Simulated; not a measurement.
# Al2Si2Na2, PBE: a self-consistent calculation at fixed positions

Program: an electronic-structure code (development build), plane waves with its own PAW datasets. The cell matches entry 7221265 of the Crystallography Open Database, at 1.027 times its volume per atom.

## Input

Lengths are in Å, energies in eV and positions fractional. Keys for the starting density, mixing and convergence are left out.

```yaml
crystal:
  lattice:
    - [4.1722, 0.0, 0.0]
    - [0.0, 4.1722, 0.0]
    - [0.0, 0.0, 7.445383]
  atoms:
    - { symbol: Al, position: [0.75, 0.25, 0.0] }
    - { symbol: Al, position: [0.25, 0.75, 0.0] }
    - { symbol: Si, position: [0.25, 0.25, 0.223] }
    - { symbol: Si, position: [0.75, 0.75, 0.777] }
    - { symbol: Na, position: [0.25, 0.25, 0.622] }
    - { symbol: Na, position: [0.75, 0.75, 0.378] }
kpoints:
  mp_grid: { grid: [4, 4, 3], shift: [0.0, 0.0, 0.0] }
magnetization:
  spin_polarized: false
scf:
  occupations: { method: fermi_dirac, width: 0.0176 }
  lower_state_search: "off"
hamiltonian:
  pseudopotentials: { kind: paw }
  xc: pbe
basis:
  ecutwfc: 420
```

## Result

- Free energy: -5319.7143 eV per cell, -886.6191 eV per atom (its zero depends on the PAW datasets)
- Energy extrapolated to zero smearing: -5319.7130 eV per cell
- Valence electrons: 32
- k-points at the start of the run: 12
- Spin: not polarised

Electrons near each atom are the smooth valence density's integral over a sphere (radii in Å: Al 1.40, Si 1.40, Na 1.40). The spheres may overlap, only waves up to 11 Å⁻¹ are summed, and the values aren't ionic charges.

| Atom | Electrons |
|---|---|
| Al 1 | 2.02 |
| Al 2 | 2.02 |
| Si 3 | 3.23 |
| Si 4 | 3.23 |
| Na 5 | 8.27 |
| Na 6 | 8.27 |

Long-wave Fourier components of the smooth valence density, as its integral over the cell times exp(-iG·r), in electrons:

| h k l | d, Å | Re | Im |
|---|---|---|---|
| 0 0 1 | 7.445 | -6.30 | 0.00 |
| 0 0 2 | 3.723 | -0.96 | 0.00 |
| 0 1 1 | 3.640 | 6.40 | 0.00 |
| 0 1 -1 | 3.640 | -6.40 | 0.00 |
| 1 0 1 | 3.640 | 6.40 | 0.00 |
| 1 0 -1 | 3.640 | -6.40 | 0.00 |
| 1 1 0 | 2.950 | -14.4 | 0.00 |
| 1 -1 0 | 2.950 | 14.4 | 0.00 |
| 0 1 2 | 2.778 | -13.5 | 0.00 |
| 0 1 -2 | 2.778 | 13.5 | 0.00 |
| 1 0 2 | 2.778 | -13.5 | 0.00 |
| 1 0 -2 | 2.778 | 13.5 | 0.00 |
| 1 1 1 | 2.743 | 9.56 | 0.00 |
| 1 1 -1 | 2.743 | 9.56 | 0.00 |

This state isn't known to be the ground state.
